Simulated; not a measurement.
# Ba2Mg4Si4, PBE: a self-consistent calculation at fixed positions

Program: an electronic-structure code (development build), plane waves with its own PAW datasets. The cell is strained, with displaced atoms. It was generated, and needn't be a real material.

## Input

Lengths are in Å, energies in eV and positions fractional. Keys for the starting density, mixing and convergence are left out.

```yaml
crystal:
  lattice:
    - [-2.465584, 6.99011, 5.488722]
    - [4.776315, -0.055042, 0.004308]
    - [2.3555, 2.249764, -5.433906]
  atoms:
    - { symbol: Ba, position: [0.997869, 0.975117, 0.991273] }
    - { symbol: Ba, position: [0.486906, 0.001527, 0.502978] }
    - { symbol: Mg, position: [0.387817, 0.255439, 0.869497] }
    - { symbol: Mg, position: [0.882036, 0.279929, 0.361822] }
    - { symbol: Mg, position: [0.128568, 0.780206, 0.610561] }
    - { symbol: Mg, position: [0.637763, 0.754435, 0.143343] }
    - { symbol: Si, position: [0.195783, 0.422143, 0.420984] }
    - { symbol: Si, position: [0.683809, 0.379553, 0.926233] }
    - { symbol: Si, position: [0.288178, 0.633402, 0.068748] }
    - { symbol: Si, position: [0.795554, 0.588312, 0.59852] }
kpoints:
  mp_grid: { grid: [2, 4, 3], shift: [0.0, 0.5, 0.0] }
magnetization:
  spin_polarized: false
scf:
  occupations: { method: fermi_dirac, width: 0.0204 }
  lower_state_search: "off"
hamiltonian:
  pseudopotentials: { kind: paw }
  xc: pbe
basis:
  ecutwfc: 420
```

## Result

- Free energy: -22140.5214 eV per cell, -2214.0521 eV per atom (its zero depends on the PAW datasets)
- Energy extrapolated to zero smearing: -22140.5212 eV per cell
- Valence electrons: 76
- k-points at the start of the run: 12
- Spin: not polarised

Electrons near each atom are the smooth valence density's integral over a sphere (radii in Å: Ba 1.40, Mg 1.40, Si 1.40). The spheres may overlap, only waves up to 11 Å⁻¹ are summed, and the values aren't ionic charges.

| Atom | Electrons |
|---|---|
| Ba 1 | 7.41 |
| Ba 2 | 7.40 |
| Mg 3 | 9.01 |
| Mg 4 | 8.97 |
| Mg 5 | 8.99 |
| Mg 6 | 8.97 |
| Si 7 | 3.29 |
| Si 8 | 3.34 |
| Si 9 | 3.23 |
| Si 10 | 3.23 |

Long-wave Fourier components of the smooth valence density, as the integral over the cell of the density times exp(-iG·r), in electrons:

| h k l | d, Å | Re | Im |
|---|---|---|---|
| 1 0 0 | 8.542 | 0.12 | -0.10 |
| 0 0 1 | 5.678 | -0.67 | -0.62 |
| 1 0 -1 | 5.449 | -18.9 | 3.28 |
| 0 1 0 | 4.377 | 4.12 | 1.11 |
| 1 -1 -1 | 4.371 | 3.20 | -1.31 |
| 2 0 0 | 4.271 | 4.36 | 0.21 |
| 1 0 1 | 4.234 | 5.62 | 0.36 |
| 1 -1 0 | 4.200 | -0.81 | -3.82 |
| 0 1 1 | 4.120 | 1.39 | 1.41 |
| 2 0 -1 | 3.961 | 0.87 | -0.98 |
| 2 -1 -1 | 3.696 | 0.39 | -0.37 |
| 1 1 0 | 3.649 | 0.26 | -0.55 |
| 2 -1 0 | 3.360 | -15.8 | 1.18 |
| 1 1 1 | 3.282 | -16.1 | 5.30 |

This state isn't known to be the ground state.
